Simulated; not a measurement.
# SrAs2I3Co, PBE: a self-consistent calculation at fixed positions

Program: an electronic-structure code (development build), plane waves with its own PAW datasets. The cell is a crystal's, with a point defect. It was generated, and needn't be a real material.

## Input

Lengths are in Å, energies in eV and positions fractional. Keys for the starting density, mixing and convergence are left out.

```yaml
crystal:
  lattice:
    - [2.416984, 4.293309, 0.035046]
    - [-2.38788, 4.276506, 3.5e-05]
    - [0.055418, -2.818933, 9.187204]
  atoms:
    - { symbol: Sr, position: [0.994058, 0.007172, 0.984975] }
    - { symbol: As, position: [0.262071, 0.269691, 0.744087] }
    - { symbol: As, position: [0.754616, 0.714124, 0.256577] }
    - { symbol: I, position: [0.176027, 0.128211, 0.444806] }
    - { symbol: I, position: [0.817797, 0.8928, 0.559592] }
    - { symbol: I, position: [0.4322, 0.423732, 0.317218] }
    - { symbol: Co, position: [0.619615, 0.544417, 0.68829] }
kpoints:
  mp_grid: { grid: [4, 4, 2], shift: [0.5, 0.0, 0.0] }
magnetization:
  spin_polarized: false
scf:
  occupations: { method: fermi_dirac }
  lower_state_search: "off"
hamiltonian:
  pseudopotentials: { kind: paw }
  xc: pbe
basis:
  ecutwfc: 420
```

## Result

- Free energy: -40915.8915 eV per cell, -5845.1274 eV per atom (its zero depends on the PAW datasets)
- Energy extrapolated to zero smearing: -40915.7689 eV per cell
- Valence electrons: 108
- k-points at the start of the run: 16
- Spin: not polarised

Electrons near each atom are the smooth valence density's integral over a sphere (radii in Å: Sr 1.40, As 1.40, I 1.40, Co 1.39). The spheres may overlap, only waves up to 11 Å⁻¹ are summed, and the values aren't ionic charges.

| Atom | Electrons |
|---|---|
| Sr 1 | 7.91 |
| As 2 | 13.86 |
| As 3 | 13.93 |
| I 4 | 15.24 |
| I 5 | 15.14 |
| I 6 | 15.12 |
| Co 7 | 16.11 |

Long-wave Fourier components of the smooth valence density, as its integral over the cell times exp(-iG·r), in electrons:

| h k l | d, Å | Re | Im |
|---|---|---|---|
| 0 0 1 | 9.198 | -34.7 | 1.98 |
| 0 0 2 | 4.599 | -17.7 | 0.44 |
| 1 1 -1 | 4.229 | 0.72 | -0.31 |
| 1 0 0 | 4.165 | -5.49 | 5.11 |
| 0 1 0 | 4.126 | -4.48 | -3.55 |
| 1 1 0 | 4.101 | -9.32 | -2.17 |
| 0 1 -1 | 4.009 | -9.72 | 2.05 |
| 1 0 -1 | 4.002 | 2.59 | -1.43 |
| 1 1 -2 | 3.627 | 12.5 | 1.21 |
| 1 0 1 | 3.616 | 6.08 | -1.69 |
| 0 1 1 | 3.561 | 6.87 | 1.02 |
| 1 1 1 | 3.398 | 13.4 | 1.36 |
| 0 1 -2 | 3.345 | 22.0 | -1.87 |
| 1 0 -2 | 3.317 | 5.05 | -3.89 |

This state isn't known to be the ground state.
